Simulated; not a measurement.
# Bi4Nd2C2, r2SCAN: a self-consistent calculation at fixed positions

Program: an electronic-structure code (development build), plane waves with its own PAW datasets. The cell is a known structure type with other elements put in, at an estimated volume. It was generated, and needn't be a real material.

## Input

Lengths are in Å, energies in eV and positions fractional. Keys for the starting density, mixing and convergence are left out.

```yaml
crystal:
  lattice:
    - [4.487181, 0.0, 0.0]
    - [0.0, 4.487181, 0.0]
    - [0.0, 0.0, 9.61302]
  atoms:
    - { symbol: Bi, position: [0.25, 0.25, 0.8174] }
    - { symbol: Bi, position: [0.75, 0.75, 0.1826] }
    - { symbol: Nd, position: [0.75, 0.75, 0.7617] }
    - { symbol: Nd, position: [0.25, 0.25, 0.2383] }
    - { symbol: Bi, position: [0.75, 0.25, 0.5] }
    - { symbol: Bi, position: [0.25, 0.75, 0.5] }
    - { symbol: C, position: [0.75, 0.25, 0.0] }
    - { symbol: C, position: [0.25, 0.75, 0.0] }
kpoints:
  mp_grid: { grid: [4, 4, 2], shift: [0.5, 0.5, 0.5] }
magnetization:
  spin_polarized: false
scf:
  occupations: { method: fermi_dirac }
  lower_state_search: standard
hamiltonian:
  pseudopotentials: { kind: paw }
  xc: r2scan
basis:
  ecutwfc: 500
```

## Result

- Free energy: -64827.5807 eV per cell, -8103.4476 eV per atom (its zero depends on the PAW datasets)
- Energy extrapolated to zero smearing: -64827.2585 eV per cell
- Valence electrons: 96
- k-points at the start of the run: 16 (the crystal's symmetry wasn't imposed)
- Spin: not polarised

Electrons near each atom are the smooth valence density's integral over a sphere (radii in Å: Bi 1.40, Nd 1.40, C 1.06). The spheres may overlap, only waves up to 11 Å⁻¹ are summed, and the values aren't ionic charges.

| Atom | Electrons |
|---|---|
| Bi 1 | 12.84 |
| Bi 2 | 12.84 |
| Nd 3 | 11.53 |
| Nd 4 | 11.53 |
| Bi 5 | 12.96 |
| Bi 6 | 12.96 |
| C 7 | 3.16 |
| C 8 | 3.15 |

Long-wave Fourier components of the smooth valence density, as its integral over the cell times exp(-iG·r), in electrons:

| h k l | d, Å | Re | Im |
|---|---|---|---|
| 0 0 1 | 9.613 | -6.95 | 0.00 |
| 0 0 2 | 4.806 | -5.53 | 0.00 |
| 0 1 1 | 4.066 | 1.05 | -0.01 |
| 0 1 -1 | 4.066 | -1.05 | -0.01 |
| 1 0 1 | 4.066 | 1.05 | 0.01 |
| 1 0 -1 | 4.066 | -1.05 | 0.01 |
| 0 1 2 | 3.280 | 10.9 | 0.00 |
| 0 1 -2 | 3.280 | -10.9 | 0.00 |
| 1 0 2 | 3.280 | 10.9 | 0.00 |
| 1 0 -2 | 3.280 | -10.9 | 0.00 |
| 0 0 3 | 3.204 | -31.2 | 0.00 |
| 1 1 0 | 3.173 | -8.88 | 0.00 |
| 1 -1 0 | 3.173 | 8.88 | 0.00 |
| 1 1 1 | 3.013 | -18.8 | 0.00 |

This state isn't known to be the ground state.
